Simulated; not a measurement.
# RbBr, r2SCAN: a self-consistent calculation at fixed positions

Program: an electronic-structure code (development build), plane waves with its own PAW datasets. The cell is a known structure type with other elements put in, then strained and with its atoms displaced. It was generated, and needn't be a real material.

## Input

Lengths are in Å, energies in eV and positions fractional. Keys for the starting density, mixing and convergence are left out.

```yaml
crystal:
  lattice:
    - [-0.008392, 3.115232, 3.105389]
    - [3.08641, 0.001844, 3.095152]
    - [3.130936, 3.149521, -0.042681]
  atoms:
    - { symbol: Rb, position: [0.930913, 0.01843, 0.0465] }
    - { symbol: Br, position: [0.463681, 0.493067, 0.564932] }
kpoints:
  mp_grid: { grid: [5, 5, 5], shift: [0.5, 0.5, 0.0] }
magnetization:
  spin_polarized: false
scf:
  occupations: { method: fermi_dirac, width: 0.0262 }
  lower_state_search: "off"
hamiltonian:
  pseudopotentials: { kind: paw }
  xc: r2scan
basis:
  ecutwfc: 500
```

## Result

- Free energy: -6074.2957 eV per cell, -3037.1478 eV per atom (its zero depends on the PAW datasets)
- Energy extrapolated to zero smearing: -6074.2957 eV per cell
- Valence electrons: 16
- k-points at the start of the run: 63
- Spin: not polarised

Electrons near each atom are the smooth valence density's integral over a sphere (radii in Å: Rb 1.40, Br 1.40). The spheres may overlap, only waves up to 11 Å⁻¹ are summed, and the values aren't ionic charges.

| Atom | Electrons |
|---|---|
| Rb 1 | 7.55 |
| Br 2 | 6.23 |

Long-wave Fourier components of the smooth valence density, as its integral over the cell times exp(-iG·r), in electrons:

| h k l | d, Å | Re | Im |
|---|---|---|---|
| 0 0 1 | 3.652 | 1.32 | 0.08 |
| 1 0 0 | 3.599 | 0.85 | 1.27 |
| 1 1 1 | 3.586 | 1.26 | 0.66 |
| 0 1 0 | 3.583 | 1.20 | -0.76 |
| 1 0 1 | 3.131 | 7.51 | 0.04 |
| 1 1 0 | 3.121 | 7.24 | 2.23 |
| 0 1 1 | 3.112 | 6.98 | -2.86 |
| 1 0 -1 | 2.223 | 2.84 | 2.37 |
| 0 1 -1 | 2.222 | 3.54 | 0.98 |
| 1 1 2 | 2.220 | 3.43 | -1.29 |
| 2 1 1 | 2.199 | 3.34 | 1.17 |
| 1 -1 0 | 2.195 | 3.20 | 1.46 |
| 1 2 1 | 2.186 | 3.51 | -0.32 |
| 1 0 2 | 1.901 | 1.13 | 0.07 |

This state isn't known to be the ground state.
